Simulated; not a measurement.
# SiOH3, r2SCAN: a self-consistent calculation at fixed positions

Program: an electronic-structure code (development build), plane waves with its own PAW datasets. The system is an isolated atom, molecule or cluster in a periodic box.

## Input

Lengths are in Å, energies in eV and positions fractional. Keys for the starting density, mixing and convergence are left out.

```yaml
crystal:
  lattice:
    - [10.406925, 0.0, 0.0]
    - [0.0, 11.914897, 0.0]
    - [0.0, 0.0, 12.226509]
  atoms:
    - { symbol: Si, position: [0.537439608, 0.532229833, 0.497067287], spin: 1.0 }
    - { symbol: O, position: [0.551220949, 0.420688258, 0.401194274] }
    - { symbol: H, position: [0.495771651, 0.492002073, 0.600775579] }
    - { symbol: H, position: [0.448779051, 0.61197219, 0.456705562] }
    - { symbol: H, position: [0.469277759, 0.38802781, 0.399224421] }
kpoints:
  mp_grid: { grid: [1, 1, 1], shift: [0.0, 0.0, 0.0] }
magnetization:
  spin_polarized: true
scf:
  occupations: { method: fermi_dirac }
hamiltonian:
  pseudopotentials: { kind: paw }
  xc: r2scan
basis:
  ecutwfc: 500
```

## Result

- Free energy: -1253.8884 eV per cell, -250.7777 eV per atom (its zero depends on the PAW datasets)
- Energy extrapolated to zero smearing: -1253.8884 eV per cell
- Valence electrons: 13
- k-points at the start of the run: 1
- Spin: collinear
- Total spin moment of the cell: about 1.0 μB

Electrons near each atom are the smooth valence density's integral over a sphere (radii in Å: Si 1.40, O 0.95, H 0.66). The spheres may overlap, only waves up to 11 Å⁻¹ are summed, and the values aren't ionic charges. The spin moments are the program's own, from other spheres that don't overlap.

| Atom | Electrons | Spin moment, μB |
|---|---|---|
| Si 1 | 4.04 | 0.06 |
| O 2 | 5.90 | 0.01 |
| H 3 | 0.76 | 0.02 |
| H 4 | 0.77 | 0.02 |
| H 5 | 1.13 | 0.01 |

Long-wave Fourier components of the smooth valence density, as its integral over the cell times exp(-iG·r), in electrons:

| h k l | d, Å | Re | Im |
|---|---|---|---|
| 0 0 1 | 12.226 | -10.9 | -3.81 |
| 0 1 0 | 11.915 | -11.2 | -2.14 |
| 1 0 0 | 10.407 | -11.8 | 2.32 |
| 0 1 1 | 8.533 | 7.68 | 4.62 |
| 0 1 -1 | 8.533 | 11.2 | -1.61 |
| 1 0 1 | 7.925 | 11.0 | 1.60 |
| 1 0 -1 | 7.925 | 8.94 | -5.38 |
| 1 1 0 | 7.838 | 11.1 | -0.01 |
| 1 -1 0 | 7.838 | 9.31 | -4.09 |
| 1 1 1 | 6.599 | -8.58 | -3.17 |
| 1 1 -1 | 6.599 | -10.1 | 3.64 |
| 1 -1 1 | 6.599 | -10.4 | 0.83 |
| 1 -1 -1 | 6.599 | -5.36 | 5.42 |
| 0 0 2 | 6.113 | 5.91 | 5.85 |

This state isn't known to be the ground state.
